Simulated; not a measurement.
# Hg8Ba2, PBE: a self-consistent calculation at fixed positions

Program: an electronic-structure code (development build), plane waves with its own PAW datasets. The cell is a known structure type with other elements put in, then strained and with its atoms displaced. It was generated, and needn't be a real material.

## Input

Lengths are in Å, energies in eV and positions fractional. Keys for the starting density, mixing and convergence are left out.

```yaml
crystal:
  lattice:
    - [-0.016116, 5.340605, 0.010877]
    - [6.190262, -2.688988, -0.012968]
    - [-1.643317, 2.65631, -9.32633]
  atoms:
    - { symbol: Hg, position: [0.402678, 0.230482, 0.434985] }
    - { symbol: Hg, position: [0.581647, 0.746394, 0.542611] }
    - { symbol: Hg, position: [0.099668, 0.22419, 0.98636] }
    - { symbol: Hg, position: [0.839832, 0.738365, 0.039518] }
    - { symbol: Hg, position: [0.129903, 0.91353, 0.660953] }
    - { symbol: Hg, position: [0.904705, 0.07271, 0.300106] }
    - { symbol: Hg, position: [0.547774, 0.229707, 0.098615] }
    - { symbol: Hg, position: [0.529444, 0.833712, 0.870102] }
    - { symbol: Ba, position: [0.193432, 0.665158, 0.292638] }
    - { symbol: Ba, position: [0.815331, 0.358041, 0.708597] }
kpoints:
  mp_grid: { grid: [4, 3, 2], shift: [0.5, 0.0, 0.5] }
magnetization:
  spin_polarized: false
scf:
  occupations: { method: fermi_dirac }
  lower_state_search: "off"
hamiltonian:
  pseudopotentials: { kind: paw }
  xc: pbe
basis:
  ecutwfc: 420
```

## Result

- Free energy: -122410.1419 eV per cell, -12241.0142 eV per atom (its zero depends on the PAW datasets)
- Energy extrapolated to zero smearing: -122410.0392 eV per cell
- Valence electrons: 180
- k-points at the start of the run: 12
- Spin: not polarised

Electrons near each atom are the smooth valence density's integral over a sphere (radii in Å: Hg 1.40, Ba 1.40). The spheres may overlap, only waves up to 11 Å⁻¹ are summed, and the values aren't ionic charges.

| Atom | Electrons |
|---|---|
| Hg 1 | 18.55 |
| Hg 2 | 18.56 |
| Hg 3 | 18.56 |
| Hg 4 | 18.55 |
| Hg 5 | 18.56 |
| Hg 6 | 18.56 |
| Hg 7 | 18.55 |
| Hg 8 | 18.53 |
| Ba 9 | 7.32 |
| Ba 10 | 7.30 |

Long-wave Fourier components of the smooth valence density, as its integral over the cell times exp(-iG·r), in electrons:

| h k l | d, Å | Re | Im |
|---|---|---|---|
| 0 0 1 | 9.334 | 9.51 | -4.70 |
| 0 1 0 | 6.091 | 37.1 | 0.05 |
| 0 1 -1 | 5.555 | 27.5 | -9.15 |
| 1 -1 1 | 4.820 | -4.32 | -3.39 |
| 1 0 0 | 4.806 | -8.13 | 7.90 |
| 0 1 1 | 4.742 | -32.5 | -5.49 |
| 1 -1 0 | 4.668 | 28.1 | -0.36 |
| 0 0 2 | 4.667 | 29.2 | -5.46 |
| 1 0 1 | 4.639 | 19.7 | 9.03 |
| 0 1 -2 | 4.055 | -17.0 | -7.70 |
| 1 0 -1 | 3.982 | 4.39 | 17.9 |
| 1 -1 2 | 3.979 | -7.02 | -4.91 |
| 1 -1 -1 | 3.735 | 1.44 | 10.9 |
| 1 0 2 | 3.711 | -12.9 | -4.96 |

This state isn't known to be the ground state.
